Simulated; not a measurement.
# CuO2Ca2Br2, PBE: a self-consistent calculation at fixed positions

Program: an electronic-structure code (development build), plane waves with its own PAW datasets. The cell matches entry 2002175 of the Crystallography Open Database, at 0.987 times its volume per atom.

## Input

Lengths are in Å, energies in eV and positions fractional. Keys for the starting density, mixing and convergence are left out.

```yaml
crystal:
  lattice:
    - [0.0, 3.858019, 0.0]
    - [3.858019, 0.0, 0.0]
    - [1.929009, 1.929009, -8.594172]
  atoms:
    - { symbol: Cu, position: [0.0, 0.0, 0.0] }
    - { symbol: O, position: [0.5, 0.0, 0.0] }
    - { symbol: O, position: [0.0, 0.5, 0.0] }
    - { symbol: Ca, position: [0.4097, 0.4097, 0.1806] }
    - { symbol: Ca, position: [0.5903, 0.5903, 0.8194] }
    - { symbol: Br, position: [0.1707, 0.1707, 0.6586] }
    - { symbol: Br, position: [0.8293, 0.8293, 0.3414] }
kpoints:
  mp_grid: { grid: [5, 5, 2], shift: [0.5, 0.5, 0.5] }
magnetization:
  spin_polarized: false
scf:
  occupations: { method: fermi_dirac, width: 0.0115 }
  lower_state_search: "off"
hamiltonian:
  pseudopotentials: { kind: paw }
  xc: pbe
basis:
  ecutwfc: 420
```

## Result

- Free energy: -16968.4195 eV per cell, -2424.0599 eV per atom (its zero depends on the PAW datasets)
- Energy extrapolated to zero smearing: -16968.4188 eV per cell
- Valence electrons: 65
- k-points at the start of the run: 15
- Spin: not polarised

Electrons near each atom are the smooth valence density's integral over a sphere (radii in Å: Cu 1.40, O 0.95, Ca 1.40, Br 1.40). The spheres may overlap, only waves up to 11 Å⁻¹ are summed, and the values aren't ionic charges.

| Atom | Electrons |
|---|---|
| Cu 1 | 19.30 |
| O 2 | 5.70 |
| O 3 | 5.70 |
| Ca 4 | 8.49 |
| Ca 5 | 8.49 |
| Br 6 | 6.12 |
| Br 7 | 6.12 |

Long-wave Fourier components of the smooth valence density, as its integral over the cell times exp(-iG·r), in electrons:

| h k l | d, Å | Re | Im |
|---|---|---|---|
| 0 0 1 | 8.594 | 30.7 | 0.00 |
| 0 0 2 | 4.297 | 14.1 | 0.00 |
| 0 1 0 | 3.764 | 8.48 | 0.00 |
| 0 1 1 | 3.764 | 8.48 | 0.00 |
| 1 0 0 | 3.764 | 8.48 | 0.00 |
| 1 0 1 | 3.764 | 8.48 | 0.00 |
| 0 1 2 | 3.200 | 9.86 | 0.00 |
| 1 0 2 | 3.200 | 9.86 | 0.00 |
| 0 1 -1 | 3.200 | 9.86 | 0.00 |
| 1 0 -1 | 3.200 | 9.86 | 0.00 |
| 0 0 3 | 2.865 | 17.5 | 0.00 |
| 1 1 1 | 2.728 | 20.4 | 0.00 |
| 1 -1 0 | 2.728 | 20.4 | 0.00 |
| 1 1 2 | 2.600 | 7.35 | 0.00 |

This state isn't known to be the ground state.
